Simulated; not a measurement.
# Re4Ca2Be4, a composed functional: a self-consistent calculation at fixed positions

Program: an electronic-structure code (development build), plane waves with its own PAW datasets. The cell is a known structure type with other elements put in, at an estimated volume. It was generated, and needn't be a real material.

## Input

Lengths are in Å, energies in eV and positions fractional. Keys for the starting density, mixing and convergence are left out.

```yaml
crystal:
  lattice:
    - [3.905134, 0.0, 0.0]
    - [0.0, 3.905134, 0.0]
    - [0.0, 0.0, 9.636549]
  atoms:
    - { symbol: Re, position: [0.25, 0.25, 0.368] }
    - { symbol: Re, position: [0.75, 0.75, 0.632] }
    - { symbol: Ca, position: [0.25, 0.25, 0.749] }
    - { symbol: Ca, position: [0.75, 0.75, 0.251] }
    - { symbol: Be, position: [0.25, 0.25, 0.108] }
    - { symbol: Be, position: [0.75, 0.75, 0.892] }
    - { symbol: Re, position: [0.75, 0.25, 0.0] }
    - { symbol: Re, position: [0.25, 0.75, 0.0] }
    - { symbol: Be, position: [0.75, 0.25, 0.5] }
    - { symbol: Be, position: [0.25, 0.75, 0.5] }
kpoints:
  mp_grid: { grid: [5, 5, 2], shift: [0.5, 0.5, 0.5] }
magnetization:
  spin_polarized: false
scf:
  occupations: { method: fermi_dirac }
  lower_state_search: "off"
hamiltonian:
  pseudopotentials: { kind: paw }
  xc: { exchange: r2scan, correlation: pbe }
basis:
  ecutwfc: 500
```

## Result

- Free energy: -47522.9586 eV per cell, -4752.2959 eV per atom (its zero depends on the PAW datasets)
- Energy extrapolated to zero smearing: -47522.7460 eV per cell
- Valence electrons: 88
- k-points at the start of the run: 6
- Spin: not polarised

Electrons near each atom are the smooth valence density's integral over a sphere (radii in Å: Re 1.40, Ca 1.40, Be 1.31). The spheres may overlap, only waves up to 11 Å⁻¹ are summed, and the values aren't ionic charges.

| Atom | Electrons |
|---|---|
| Re 1 | 13.66 |
| Re 2 | 13.66 |
| Ca 3 | 8.65 |
| Ca 4 | 8.65 |
| Be 5 | 3.06 |
| Be 6 | 3.06 |
| Re 7 | 13.94 |
| Re 8 | 13.94 |
| Be 9 | 2.42 |
| Be 10 | 2.42 |

Long-wave Fourier components of the smooth valence density, as its integral over the cell times exp(-iG·r), in electrons:

| h k l | d, Å | Re | Im |
|---|---|---|---|
| 0 0 1 | 9.636 | 8.24 | 0.00 |
| 0 0 2 | 4.818 | 9.25 | 0.00 |
| 0 1 1 | 3.619 | -2.71 | 0.00 |
| 0 1 -1 | 3.619 | 2.71 | 0.00 |
| 1 0 1 | 3.619 | -2.71 | 0.00 |
| 1 0 -1 | 3.619 | 2.71 | 0.00 |
| 0 0 3 | 3.212 | 29.7 | 0.00 |
| 0 1 2 | 3.034 | 15.1 | 0.00 |
| 0 1 -2 | 3.034 | -15.1 | 0.00 |
| 1 0 2 | 3.034 | 15.1 | 0.00 |
| 1 0 -2 | 3.034 | -15.1 | 0.00 |
| 1 1 0 | 2.761 | -10.6 | 0.00 |
| 1 -1 0 | 2.761 | 10.6 | 0.00 |
| 1 1 1 | 2.655 | 22.3 | 0.00 |

This state isn't known to be the ground state.
